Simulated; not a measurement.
# F6AuO2, r2SCAN with spin-orbit coupling: a self-consistent calculation at fixed positions

Program: an electronic-structure code (development build), plane waves with its own PAW datasets. The cell is strained, with displaced atoms. It was generated, and needn't be a real material.

## Input

Lengths are in Å, energies in eV and positions fractional. Keys for the starting density, mixing and convergence are left out.

```yaml
crystal:
  lattice:
    - [5.125231, -0.098347, 0.09795]
    - [-1.173945, 4.891294, 9.5e-05]
    - [0.054848, -1.000337, 4.916152]
  atoms:
    - { symbol: F, position: [0.067083, 0.776057, 0.690918] }
    - { symbol: F, position: [0.889528, 0.23247, 0.319146] }
    - { symbol: F, position: [0.330514, 0.953598, 0.194925] }
    - { symbol: F, position: [0.682543, 0.040571, 0.796995] }
    - { symbol: Au, position: [0.995776, 0.003505, 0.989364] }
    - { symbol: O, position: [0.522793, 0.419545, 0.564163] }
    - { symbol: O, position: [0.44999, 0.564004, 0.450009] }
    - { symbol: F, position: [0.233805, 0.323433, 0.91426] }
    - { symbol: F, position: [0.795583, 0.67015, 0.092622] }
kpoints:
  mp_grid: { grid: [4, 4, 4], shift: [0.5, 0.5, 0.0] }
magnetization:
  noncollinear: true
  spin_orbit: true
scf:
  occupations: { method: fermi_dirac }
hamiltonian:
  pseudopotentials: { kind: paw_fr }
  xc: r2scan
basis:
  ecutwfc: 500
```

## Result

- Free energy: -19116.9979 eV per cell, -2124.1109 eV per atom (its zero depends on the PAW datasets)
- Energy extrapolated to zero smearing: -19116.8938 eV per cell
- Valence electrons: 73
- k-points at the start of the run: 32
- Spin: spinor wavefunctions, with every site's spin moment under 0.01 μB

Electrons near each atom are the smooth valence density's integral over a sphere (radii in Å: F 0.96, Au 1.40, O 0.95). The spheres may overlap, only waves up to 11 Å⁻¹ are summed, and the values aren't ionic charges.

| Atom | Electrons |
|---|---|
| F 1 | 6.77 |
| F 2 | 6.65 |
| F 3 | 6.57 |
| F 4 | 6.63 |
| Au 5 | 18.69 |
| O 6 | 5.96 |
| O 7 | 5.97 |
| F 8 | 6.71 |
| F 9 | 6.69 |

Long-wave Fourier components of the smooth valence density, as the integral over the cell of the density times exp(-iG·r), in electrons:

| h k l | d, Å | Re | Im |
|---|---|---|---|
| 1 0 0 | 4.961 | 12.8 | 1.06 |
| 0 0 1 | 4.919 | 15.5 | 1.38 |
| 0 1 0 | 4.775 | 14.1 | -0.74 |
| 1 -1 0 | 3.973 | 17.2 | -0.47 |
| 0 1 -1 | 3.817 | 20.1 | -0.93 |
| 1 0 -1 | 3.523 | 16.1 | -1.21 |
| 1 0 1 | 3.464 | 17.9 | 0.93 |
| 1 -1 1 | 3.342 | 12.4 | 2.80 |
| 0 1 1 | 3.135 | 16.4 | 1.47 |
| 1 1 0 | 3.077 | 13.9 | 2.73 |
| 1 -1 -1 | 2.889 | 11.9 | -3.63 |
| 1 1 -1 | 2.784 | 11.0 | -1.24 |
| 2 0 0 | 2.481 | 5.23 | 4.83 |
| 2 -1 0 | 2.469 | 1.13 | -3.28 |

A later search on this cell and these settings reached a state 64 meV per atom lower, so the state above isn't the ground state.
